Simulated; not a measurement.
# Rb2KBr6Al, PBE: a self-consistent calculation at fixed positions

Program: an electronic-structure code (development build), plane waves with its own PAW datasets. The cell is a known structure type with other elements put in, then strained and with its atoms displaced. It was generated, and needn't be a real material.

## Input

Lengths are in Å, energies in eV and positions fractional. Keys for the starting density, mixing and convergence are left out.

```yaml
crystal:
  lattice:
    - [0.094744, 5.426482, 5.202318]
    - [5.148352, 0.019863, 5.277199]
    - [5.128638, 5.481649, 0.039577]
  atoms:
    - { symbol: Rb, position: [0.235009, 0.266988, 0.255644] }
    - { symbol: Rb, position: [0.740001, 0.772373, 0.735711] }
    - { symbol: K, position: [0.515089, 0.502973, 0.482383] }
    - { symbol: Br, position: [0.773367, 0.222056, 0.231484] }
    - { symbol: Br, position: [0.21263, 0.800476, 0.200321] }
    - { symbol: Br, position: [0.236015, 0.761556, 0.769348] }
    - { symbol: Br, position: [0.740854, 0.219886, 0.799695] }
    - { symbol: Br, position: [0.249547, 0.185723, 0.793093] }
    - { symbol: Br, position: [0.787159, 0.77501, 0.210573] }
    - { symbol: Al, position: [0.999352, 0.980956, 0.010836] }
kpoints:
  mp_grid: { grid: [3, 3, 3], shift: [0.5, 0.0, 0.0] }
magnetization:
  spin_polarized: false
scf:
  occupations: { method: cold, width: 0.023 }
  lower_state_search: "off"
hamiltonian:
  pseudopotentials: { kind: paw }
  xc: pbe
basis:
  ecutwfc: 420
```

## Result

- Free energy: -25321.5250 eV per cell, -2532.1525 eV per atom (its zero depends on the PAW datasets)
- Energy extrapolated to zero smearing: -25321.5250 eV per cell
- Valence electrons: 72
- k-points at the start of the run: 14
- Spin: not polarised

Electrons near each atom are the smooth valence density's integral over a sphere (radii in Å: Rb 1.40, K 1.40, Br 1.40, Al 1.40). The spheres may overlap, only waves up to 11 Å⁻¹ are summed, and the values aren't ionic charges.

| Atom | Electrons |
|---|---|
| Rb 1 | 7.44 |
| Rb 2 | 7.45 |
| K 3 | 7.99 |
| Br 4 | 6.25 |
| Br 5 | 6.30 |
| Br 6 | 6.24 |
| Br 7 | 6.16 |
| Br 8 | 6.23 |
| Br 9 | 6.31 |
| Al 10 | 2.97 |

Long-wave Fourier components of the smooth valence density, as its integral over the cell times exp(-iG·r), in electrons:

| h k l | d, Å | Re | Im |
|---|---|---|---|
| 1 1 1 | 6.119 | -0.45 | 0.26 |
| 0 1 0 | 6.088 | 2.05 | 0.55 |
| 0 0 1 | 6.052 | 1.35 | -0.94 |
| 1 0 0 | 5.969 | -1.69 | 0.67 |
| 1 0 1 | 5.444 | 7.11 | -4.61 |
| 1 1 0 | 5.219 | 6.72 | 1.04 |
| 0 1 1 | 5.090 | 6.20 | 1.99 |
| 0 1 -1 | 3.780 | 11.6 | -2.25 |
| 2 1 1 | 3.754 | 10.0 | -0.85 |
| 1 1 2 | 3.745 | 10.2 | -0.14 |
| 1 -1 0 | 3.692 | 9.52 | -1.26 |
| 1 2 1 | 3.685 | 10.0 | -2.69 |
| 1 0 -1 | 3.604 | 9.43 | 1.43 |
| 2 1 2 | 3.263 | -8.07 | -0.98 |

This state isn't known to be the ground state.
